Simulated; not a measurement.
# Ge6Ta3, LDA: a self-consistent calculation at fixed positions

Program: an electronic-structure code (development build), plane waves with its own PAW datasets. The cell matches entry 1528656 of the Crystallography Open Database, at 1.011 times its volume per atom.

## Input

Lengths are in Å, energies in eV and positions fractional. Keys for the starting density, mixing and convergence are left out.

```yaml
crystal:
  lattice:
    - [4.95545614, 0.0, 0.0]
    - [-2.47772807, 4.29154745, 0.0]
    - [0.0, 0.0, 6.75379097]
  atoms:
    - { symbol: Ge, position: [0.164, 0.328, 0.5] }
    - { symbol: Ge, position: [0.836, 0.164, 0.83333] }
    - { symbol: Ge, position: [0.672, 0.836, 0.16667] }
    - { symbol: Ge, position: [0.836, 0.672, 0.5] }
    - { symbol: Ge, position: [0.164, 0.836, 0.83333] }
    - { symbol: Ge, position: [0.328, 0.164, 0.16667] }
    - { symbol: Ta, position: [0.5, 0.0, 0.5] }
    - { symbol: Ta, position: [0.5, 0.5, 0.83333] }
    - { symbol: Ta, position: [0.0, 0.5, 0.16667] }
kpoints:
  mp_grid: { grid: [4, 4, 3], shift: [0.0, 0.0, 0.0] }
magnetization:
  spin_polarized: false
scf:
  occupations: { method: fermi_dirac }
  lower_state_search: "off"
hamiltonian:
  pseudopotentials: { kind: paw }
  xc: lda
basis:
  ecutwfc: 420
```

## Result

- Free energy: -54344.9631 eV per cell, -6038.3292 eV per atom (its zero depends on the PAW datasets)
- Energy extrapolated to zero smearing: -54344.9031 eV per cell
- Valence electrons: 123
- k-points at the start of the run: 8
- Spin: not polarised

Electrons near each atom are the smooth valence density's integral over a sphere (radii in Å: Ge 1.40, Ta 1.40). The spheres may overlap, only waves up to 11 Å⁻¹ are summed, and the values aren't ionic charges.

| Atom | Electrons |
|---|---|
| Ge 1 | 13.21 |
| Ge 2 | 13.20 |
| Ge 3 | 13.20 |
| Ge 4 | 13.21 |
| Ge 5 | 13.20 |
| Ge 6 | 13.20 |
| Ta 7 | 11.25 |
| Ta 8 | 11.25 |
| Ta 9 | 11.25 |

Long-wave Fourier components of the smooth valence density, as its integral over the cell times exp(-iG·r), in electrons:

| h k l | d, Å | Re | Im |
|---|---|---|---|
| 1 0 0 | 4.292 | 3.65 | 0.00 |
| 1 -1 0 | 4.292 | 3.65 | 0.00 |
| 0 1 0 | 4.292 | 3.65 | 0.00 |
| 1 0 1 | 3.622 | -2.50 | 4.32 |
| 1 0 -1 | 3.622 | -2.50 | -4.32 |
| 1 -1 1 | 3.622 | -2.50 | -4.32 |
| 1 -1 -1 | 3.622 | -2.50 | 4.32 |
| 0 1 1 | 3.622 | 4.99 | 0.00 |
| 0 1 -1 | 3.622 | 4.99 | 0.00 |
| 0 1 2 | 2.654 | -6.56 | 0.00 |
| 0 1 -2 | 2.654 | -6.56 | 0.00 |
| 1 0 2 | 2.654 | 3.28 | 5.68 |
| 1 0 -2 | 2.654 | 3.28 | -5.68 |
| 1 -1 2 | 2.654 | 3.28 | -5.68 |

This state isn't known to be the ground state.
